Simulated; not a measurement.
# Ag4As3, a composed functional: a self-consistent calculation at fixed positions

Program: an electronic-structure code (development build), plane waves with its own PAW datasets. The system is an isolated atom, molecule or cluster in a periodic box.

## Input

Lengths are in Å, energies in eV and positions fractional. Keys for the starting density, mixing and convergence are left out.

```yaml
crystal:
  lattice:
    - [19.720371, 0.0, 0.0]
    - [0.0, 14.250335, 0.0]
    - [0.0, 0.0, 15.301168]
  atoms:
    - { symbol: Ag, position: [0.507323827, 0.470789597, 0.497763905] }
    - { symbol: As, position: [0.493959581, 0.528194743, 0.351918804] }
    - { symbol: Ag, position: [0.392879709, 0.552501497, 0.437407021] }
    - { symbol: As, position: [0.520577312, 0.417954362, 0.648081196] }
    - { symbol: Ag, position: [0.623966818, 0.4022127, 0.563949894] }
    - { symbol: Ag, position: [0.273056161, 0.622130387, 0.376847717] }
    - { symbol: As, position: [0.726943839, 0.377869613, 0.475319485] }
kpoints:
  mp_grid: { grid: [1, 1, 1], shift: [0.0, 0.0, 0.0] }
magnetization:
  spin_polarized: false
scf:
  occupations: { method: methfessel_paxton, width: 0.1898 }
  lower_state_search: "off"
hamiltonian:
  pseudopotentials: { kind: paw }
  xc: { exchange: { rpbe: 0.17, pbe: 0.83 }, correlation: pbe }
basis:
  ecutwfc: 420
```

## Result

- Free energy: -44928.4841 eV per cell, -6418.3549 eV per atom (its zero depends on the PAW datasets)
- Energy extrapolated to zero smearing: -44928.4704 eV per cell
- Valence electrons: 121
- k-points at the start of the run: 1
- Spin: not polarised

Electrons near each atom are the smooth valence density's integral over a sphere (radii in Å: Ag 1.40, As 1.40). The spheres may overlap, only waves up to 11 Å⁻¹ are summed, and the values aren't ionic charges.

| Atom | Electrons |
|---|---|
| Ag 1 | 18.20 |
| As 2 | 13.85 |
| Ag 3 | 18.02 |
| As 4 | 13.86 |
| Ag 5 | 18.11 |
| Ag 6 | 17.84 |
| As 7 | 13.62 |

Long-wave Fourier components of the smooth valence density, as its integral over the cell times exp(-iG·r), in electrons:

| h k l | d, Å | Re | Im |
|---|---|---|---|
| 1 0 0 | 19.720 | -81.3 | -0.09 |
| 0 0 1 | 15.301 | -98.4 | -15.3 |
| 0 1 0 | 14.250 | -102 | -10.1 |
| 1 0 1 | 12.089 | 43.3 | -1.26 |
| 1 0 -1 | 12.089 | 87.0 | -7.12 |
| 1 1 0 | 11.550 | 107 | 11.5 |
| 1 -1 0 | 11.550 | 37.8 | -9.29 |
| 0 1 1 | 10.428 | 105 | 24.3 |
| 0 1 -1 | 10.428 | 61.9 | -1.95 |
| 2 0 0 | 9.860 | 19.5 | -3.53 |
| 1 1 1 | 9.219 | -83.7 | -18.9 |
| 1 1 -1 | 9.219 | -91.6 | 5.56 |
| 1 -1 1 | 9.219 | 1.64 | 14.5 |
| 1 -1 -1 | 9.219 | -59.5 | 6.82 |

This state isn't known to be the ground state.
